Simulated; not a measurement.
# Ba2I2F12, r2SCAN: a self-consistent calculation at fixed positions

Program: an electronic-structure code (development build), plane waves with its own PAW datasets. The cell is a known structure type with other elements put in, at an estimated volume, with no exact symmetry. It was generated, and needn't be a real material.

## Input

Lengths are in Å, energies in eV and positions fractional. Keys for the starting density, mixing and convergence are left out.

```yaml
crystal:
  lattice:
    - [4.0203088, 6.01971596, 0.01130903]
    - [3.96734966, -5.98401559, -0.01564248]
    - [0.00308446, -0.01293025, -5.64718829]
  atoms:
    - { symbol: Ba, position: [0.26005, 0.751487, 0.556824] }
    - { symbol: Ba, position: [0.753344, 0.256169, 0.445259] }
    - { symbol: I, position: [0.254984, 0.254827, 0.005612] }
    - { symbol: I, position: [0.746473, 0.7593, 0.00507] }
    - { symbol: F, position: [0.433937, 0.568577, 0.832863] }
    - { symbol: F, position: [0.065373, 0.918271, 0.834556] }
    - { symbol: F, position: [0.567546, 0.422775, 0.149022] }
    - { symbol: F, position: [0.931679, 0.066117, 0.149321] }
    - { symbol: F, position: [0.676932, 0.939192, 0.741528] }
    - { symbol: F, position: [0.835035, 0.568286, 0.73844] }
    - { symbol: F, position: [0.9347, 0.683052, 0.255314] }
    - { symbol: F, position: [0.573925, 0.825862, 0.247023] }
    - { symbol: F, position: [0.319634, 0.065627, 0.259255] }
    - { symbol: F, position: [0.163328, 0.423797, 0.248552] }
    - { symbol: F, position: [0.070331, 0.314039, 0.742896] }
    - { symbol: F, position: [0.436432, 0.168188, 0.744903] }
kpoints:
  mp_grid: { grid: [3, 3, 3], shift: [0.5, 0.0, 0.5] }
magnetization:
  spin_polarized: false
scf:
  occupations: { method: fermi_dirac, width: 0.052 }
  lower_state_search: "off"
hamiltonian:
  pseudopotentials: { kind: paw }
  xc: r2scan
basis:
  ecutwfc: 500
```

## Result

- Free energy: -36703.4674 eV per cell, -2293.9667 eV per atom (its zero depends on the PAW datasets)
- Energy extrapolated to zero smearing: -36703.4335 eV per cell
- Valence electrons: 138
- k-points at the start of the run: 14
- Spin: not polarised

Electrons near each atom are the smooth valence density's integral over a sphere (radii in Å: Ba 1.40, I 1.40, F 0.96). The spheres may overlap, only waves up to 11 Å⁻¹ are summed, and the values aren't ionic charges.

| Atom | Electrons |
|---|---|
| Ba 1 | 7.29 |
| Ba 2 | 7.29 |
| I 3 | 14.72 |
| I 4 | 14.72 |
| F 5 | 6.71 |
| F 6 | 6.68 |
| F 7 | 6.70 |
| F 8 | 6.70 |
| F 9 | 6.69 |
| F 10 | 6.68 |
| F 11 | 6.68 |
| F 12 | 6.72 |
| F 13 | 6.69 |
| F 14 | 6.70 |
| F 15 | 6.69 |
| F 16 | 6.68 |

Long-wave Fourier components of the smooth valence density, as its integral over the cell times exp(-iG·r), in electrons:

| h k l | d, Å | Re | Im |
|---|---|---|---|
| 1 0 0 | 6.677 | 0.10 | 0.37 |
| 0 1 0 | 6.623 | 1.46 | -0.20 |
| 1 -1 0 | 6.002 | 28.5 | 0.64 |
| 0 0 1 | 5.647 | 27.5 | 0.08 |
| 1 0 -1 | 4.315 | -1.30 | 0.88 |
| 1 0 1 | 4.308 | -0.02 | -0.36 |
| 0 1 1 | 4.304 | -0.60 | -0.29 |
| 0 1 -1 | 4.290 | 1.37 | -0.16 |
| 1 -1 -1 | 4.122 | 42.9 | 2.54 |
| 1 -1 1 | 4.104 | 42.5 | -0.15 |
| 1 1 0 | 3.994 | -27.2 | 1.38 |
| 2 -1 0 | 3.590 | -1.01 | -0.47 |
| 1 -2 0 | 3.565 | 0.33 | 0.07 |
| 2 0 0 | 3.339 | -11.4 | 0.06 |

This state isn't known to be the ground state.
